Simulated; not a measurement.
# Ni2As2, a composed functional: a self-consistent calculation at fixed positions

Program: an electronic-structure code (development build), plane waves with its own PAW datasets. The cell is strained, with displaced atoms. It was generated, and needn't be a real material.

## Input

Lengths are in Å, energies in eV and positions fractional. Keys for the starting density, mixing and convergence are left out.

```yaml
crystal:
  lattice:
    - [1.823391, 3.162967, 0.001127]
    - [-1.811625, 3.156175, -0.022682]
    - [0.033109, -0.017306, 5.084532]
  atoms:
    - { symbol: Ni, position: [0.004361, 0.976926, 0.012187] }
    - { symbol: Ni, position: [0.985765, 0.025621, 0.505671] }
    - { symbol: As, position: [0.330515, 0.362526, 0.234805] }
    - { symbol: As, position: [0.633189, 0.676015, 0.747994] }
kpoints:
  mp_grid: { grid: [4, 4, 2], shift: [0, 0, 0] }
magnetization:
  spin_polarized: false
scf:
  occupations: { method: fermi_dirac }
hamiltonian:
  pseudopotentials: { kind: paw }
  xc:
    exchange: hjs_pbesol
    correlation: pbesol
    exx: { coeff: 0.336, omega: 0.159 }
basis:
  ecutwfc: 420
```

## Result

The hybrid ran on the mesh above. Its free energy and density were then corrected to a 6×6×4 mesh, by adding the change that a PBEsol run showed between the two meshes.

- Free energy: -21294.8146 eV per cell, -5323.7036 eV per atom (its zero depends on the PAW datasets)
- Valence electrons: 66
- k-points at the start of the run: 20
- Spin: not polarised

Electrons near each atom are the smooth valence density's integral over a sphere (radii in Å: Ni 1.38, As 1.40). The spheres may overlap, only waves up to 11 Å⁻¹ are summed, and the values aren't ionic charges.

| Atom | Electrons |
|---|---|
| Ni 1 | 18.11 |
| Ni 2 | 17.98 |
| As 3 | 14.20 |
| As 4 | 14.15 |

Long-wave Fourier components of the smooth valence density, as the integral over the cell of the density times exp(-iG·r), in electrons:

| h k l | d, Å | Re | Im |
|---|---|---|---|
| 0 0 1 | 5.084 | 1.02 | -0.61 |
| 1 1 0 | 3.159 | 20.5 | 0.70 |
| 1 0 0 | 3.156 | 16.0 | -0.51 |
| 0 1 0 | 3.146 | 16.3 | 1.17 |
| 0 1 -1 | 2.693 | 14.5 | 1.89 |
| 1 1 -1 | 2.692 | -17.8 | 4.06 |
| 1 0 1 | 2.691 | -15.3 | -4.65 |
| 1 1 1 | 2.675 | 17.0 | 2.72 |
| 1 0 -1 | 2.672 | 14.6 | -0.12 |
| 0 1 1 | 2.658 | -15.4 | 4.47 |
| 0 0 2 | 2.542 | 7.24 | -4.75 |
| 0 1 -2 | 1.992 | 29.0 | 0.15 |
| 1 0 2 | 1.987 | 27.8 | -0.12 |
| 1 1 -2 | 1.987 | 24.5 | 2.37 |

This state isn't known to be the ground state. Spin polarisation was switched off, and a magnetic state may lie much lower.
